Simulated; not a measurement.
# O4Cl2Cd2Bi2, r2SCAN: a self-consistent calculation at fixed positions

Program: an electronic-structure code (development build), plane waves with its own PAW datasets. The cell is strained, with displaced atoms. It was generated, and needn't be a real material.

## Input

Lengths are in Å, energies in eV and positions fractional. Keys for the starting density, mixing and convergence are left out.

```yaml
crystal:
  lattice:
    - [7.748511, 0.012471, 0.01004]
    - [0.006804, 4.234004, -0.003654]
    - [-1.228855, -0.00723, 6.073212]
  atoms:
    - { symbol: O, position: [0.861314, 0.2504, 0.501062] }
    - { symbol: O, position: [0.130056, 0.761535, 0.494263] }
    - { symbol: O, position: [0.42066, 0.293077, 0.570446] }
    - { symbol: O, position: [0.607376, 0.735768, 0.440473] }
    - { symbol: Cl, position: [0.822346, 0.727754, 0.03162] }
    - { symbol: Cl, position: [0.147421, 0.27706, 0.939147] }
    - { symbol: Cd, position: [0.908308, 0.701867, 0.661431] }
    - { symbol: Cd, position: [0.074858, 0.270062, 0.319736] }
    - { symbol: Bi, position: [0.595758, 0.220139, 0.304996] }
    - { symbol: Bi, position: [0.401938, 0.757546, 0.690196] }
kpoints:
  mp_grid: { grid: [3, 4, 3], shift: [0.0, 0.0, 0.5] }
magnetization:
  spin_polarized: false
scf:
  occupations: { method: fermi_dirac }
  lower_state_search: "off"
hamiltonian:
  pseudopotentials: { kind: paw }
  xc: r2scan
basis:
  ecutwfc: 500
```

## Result

- Free energy: -45802.2301 eV per cell, -4580.2230 eV per atom (its zero depends on the PAW datasets)
- Energy extrapolated to zero smearing: -45802.2301 eV per cell
- Valence electrons: 108
- k-points at the start of the run: 19
- Spin: not polarised

Electrons near each atom are the smooth valence density's integral over a sphere (radii in Å: O 0.95, Cl 1.28, Cd 1.40, Bi 1.40). The spheres may overlap, only waves up to 11 Å⁻¹ are summed, and the values aren't ionic charges.

| Atom | Electrons |
|---|---|
| O 1 | 5.67 |
| O 2 | 5.62 |
| O 3 | 5.66 |
| O 4 | 5.65 |
| Cl 5 | 6.23 |
| Cl 6 | 6.22 |
| Cd 7 | 18.68 |
| Cd 8 | 18.58 |
| Bi 9 | 12.66 |
| Bi 10 | 12.66 |

Long-wave Fourier components of the smooth valence density, as its integral over the cell times exp(-iG·r), in electrons:

| h k l | d, Å | Re | Im |
|---|---|---|---|
| 1 0 0 | 7.597 | 15.2 | 3.25 |
| 0 0 1 | 6.075 | -36.0 | 0.14 |
| 1 0 -1 | 5.279 | -3.09 | -0.37 |
| 1 0 1 | 4.345 | 0.49 | -2.86 |
| 0 1 0 | 4.234 | -7.41 | -0.24 |
| 2 0 0 | 3.798 | 20.4 | 0.14 |
| 1 1 0 | 3.703 | -15.7 | -2.18 |
| 1 -1 0 | 3.694 | 3.25 | 0.71 |
| 2 0 -1 | 3.550 | 24.8 | 0.17 |
| 0 1 -1 | 3.476 | 37.6 | 2.16 |
| 0 1 1 | 3.471 | -32.8 | -5.27 |
| 1 1 -1 | 3.308 | 1.96 | 0.51 |
| 1 -1 -1 | 3.297 | -6.42 | 1.58 |
| 0 0 2 | 3.037 | -5.39 | -1.17 |

This state isn't known to be the ground state.
